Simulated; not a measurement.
# PbTiO3, HSE06: a self-consistent calculation at fixed positions

Program: an electronic-structure code (development build), plane waves with its own PAW datasets. The cell matches entry 1011028 of the Crystallography Open Database, at 0.973 times its volume per atom.

## Input

Lengths are in Å, energies in eV and positions fractional. Keys for the starting density, mixing and convergence are left out.

```yaml
crystal:
  lattice:
    - [3.96305375, 0.0, 0.0]
    - [0.0, 4.17210484, 0.0]
    - [0.0, 0.0, 3.83920832]
  atoms:
    - { symbol: Pb, position: [0.0, 0.0, 0.0] }
    - { symbol: Ti, position: [0.5, 0.5, 0.5], spin: 1.0 }
    - { symbol: O, position: [0.5, 0.5, 0.0] }
    - { symbol: O, position: [0.5, 0.0, 0.5] }
    - { symbol: O, position: [0.0, 0.5, 0.5] }
kpoints:
  mp_grid: { grid: [3, 3, 3], shift: [0, 0, 0] }
magnetization:
  spin_polarized: true
scf:
  occupations: { method: fermi_dirac }
hamiltonian:
  pseudopotentials: { kind: paw }
  xc: hse06
basis:
  ecutwfc: 420
```

## Result

The hybrid ran on the mesh above. Its free energy and density were then corrected to a 5×4×5 mesh, by adding the change that a PBE run showed between the two meshes.

- Free energy: -16114.5839 eV per cell, -3222.9168 eV per atom (its zero depends on the PAW datasets)
- Valence electrons: 44
- k-points at the start of the run: 8
- Spin: collinear, with every site's spin moment under 0.01 μB

Electrons near each atom are the smooth valence density's integral over a sphere (radii in Å: Pb 1.40, Ti 1.40, O 0.95). The spheres may overlap, only waves up to 11 Å⁻¹ are summed, and the values aren't ionic charges.

| Atom | Electrons |
|---|---|
| Pb 1 | 11.73 |
| Ti 2 | 11.66 |
| O 3 | 5.76 |
| O 4 | 5.67 |
| O 5 | 5.72 |

Long-wave Fourier components of the smooth valence density, as the integral over the cell of the density times exp(-iG·r), in electrons:

| h k l | d, Å | Re | Im |
|---|---|---|---|
| 0 1 0 | 4.172 | -4.33 | 0.00 |
| 1 0 0 | 3.963 | -4.31 | 0.00 |
| 0 0 1 | 3.839 | -4.30 | 0.00 |
| 1 1 0 | 2.873 | 9.54 | 0.00 |
| 1 -1 0 | 2.873 | 9.54 | 0.00 |
| 0 1 1 | 2.825 | 9.36 | 0.00 |
| 0 1 -1 | 2.825 | 9.36 | 0.00 |
| 1 0 1 | 2.757 | 9.11 | 0.00 |
| 1 0 -1 | 2.757 | 9.11 | 0.00 |
| 1 1 1 | 2.300 | 10.7 | 0.00 |
| 1 1 -1 | 2.300 | 10.7 | 0.00 |
| 1 -1 1 | 2.300 | 10.7 | 0.00 |
| 1 -1 -1 | 2.300 | 10.7 | 0.00 |
| 0 2 0 | 2.086 | 19.3 | 0.00 |

This state isn't known to be the ground state. A hybrid can settle in a wrong state on a partly filled d or f shell, so these values are doubtful.
